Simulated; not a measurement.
# Ca4Mg8, r2SCAN: a self-consistent calculation at fixed positions

Program: an electronic-structure code (development build), plane waves with its own PAW datasets. The cell is strained, with displaced atoms. It was generated, and needn't be a real material.

## Input

Lengths are in Å, energies in eV and positions fractional. Keys for the starting density, mixing and convergence are left out.

```yaml
crystal:
  lattice:
    - [2.991185, 5.281401, 0.147148]
    - [-3.139337, 5.366937, 0.15055]
    - [-0.005519, 0.278823, 10.101796]
  atoms:
    - { symbol: Ca, position: [0.335779, 0.312252, 0.065104] }
    - { symbol: Ca, position: [0.673887, 0.670061, 0.546948] }
    - { symbol: Ca, position: [0.357071, 0.307063, 0.457501] }
    - { symbol: Ca, position: [0.675697, 0.659269, 0.943398] }
    - { symbol: Mg, position: [0.006426, 0.977323, 0.008384] }
    - { symbol: Mg, position: [0.986068, 0.989892, 0.514463] }
    - { symbol: Mg, position: [0.842024, 0.870805, 0.2513] }
    - { symbol: Mg, position: [0.196098, 0.651271, 0.740384] }
    - { symbol: Mg, position: [0.364184, 0.809645, 0.239847] }
    - { symbol: Mg, position: [0.149552, 0.196825, 0.750109] }
    - { symbol: Mg, position: [0.863039, 0.337646, 0.237806] }
    - { symbol: Mg, position: [0.653141, 0.165387, 0.760946] }
kpoints:
  mp_grid: { grid: [4, 4, 2], shift: [0.0, 0.0, 0.0] }
magnetization:
  spin_polarized: false
scf:
  occupations: { method: fermi_dirac }
  lower_state_search: "off"
hamiltonian:
  pseudopotentials: { kind: paw }
  xc: r2scan
basis:
  ecutwfc: 500
```

## Result

- Free energy: -22698.8290 eV per cell, -1891.5691 eV per atom (its zero depends on the PAW datasets)
- Energy extrapolated to zero smearing: -22698.6965 eV per cell
- Valence electrons: 120
- k-points at the start of the run: 20
- Spin: not polarised

Electrons near each atom are the smooth valence density's integral over a sphere (radii in Å: Ca 1.40, Mg 1.40). The spheres may overlap, only waves up to 11 Å⁻¹ are summed, and the values aren't ionic charges.

| Atom | Electrons |
|---|---|
| Ca 1 | 8.37 |
| Ca 2 | 8.36 |
| Ca 3 | 8.36 |
| Ca 4 | 8.35 |
| Mg 5 | 8.90 |
| Mg 6 | 8.88 |
| Mg 7 | 8.91 |
| Mg 8 | 8.89 |
| Mg 9 | 8.88 |
| Mg 10 | 8.88 |
| Mg 11 | 8.89 |
| Mg 12 | 8.90 |

Long-wave Fourier components of the smooth valence density, as its integral over the cell times exp(-iG·r), in electrons:

| h k l | d, Å | Re | Im |
|---|---|---|---|
| 0 0 1 | 10.090 | 0.76 | 0.16 |
| 0 1 0 | 5.375 | 10.3 | -1.00 |
| 1 1 0 | 5.316 | 8.40 | 2.31 |
| 1 0 0 | 5.247 | 8.97 | 0.76 |
| 0 0 2 | 5.045 | -9.98 | -5.56 |
| 1 1 1 | 4.815 | -6.34 | -2.64 |
| 0 1 1 | 4.800 | 6.44 | -3.01 |
| 1 0 1 | 4.708 | 7.22 | -1.15 |
| 0 1 -1 | 4.690 | -6.56 | 2.34 |
| 1 0 -1 | 4.604 | -5.84 | 0.26 |
| 1 1 -1 | 4.599 | 7.32 | -1.87 |
| 1 1 2 | 3.765 | -3.53 | -0.91 |
| 0 1 2 | 3.731 | 0.32 | 1.88 |
| 1 0 2 | 3.688 | -5.66 | -1.00 |

This state isn't known to be the ground state.
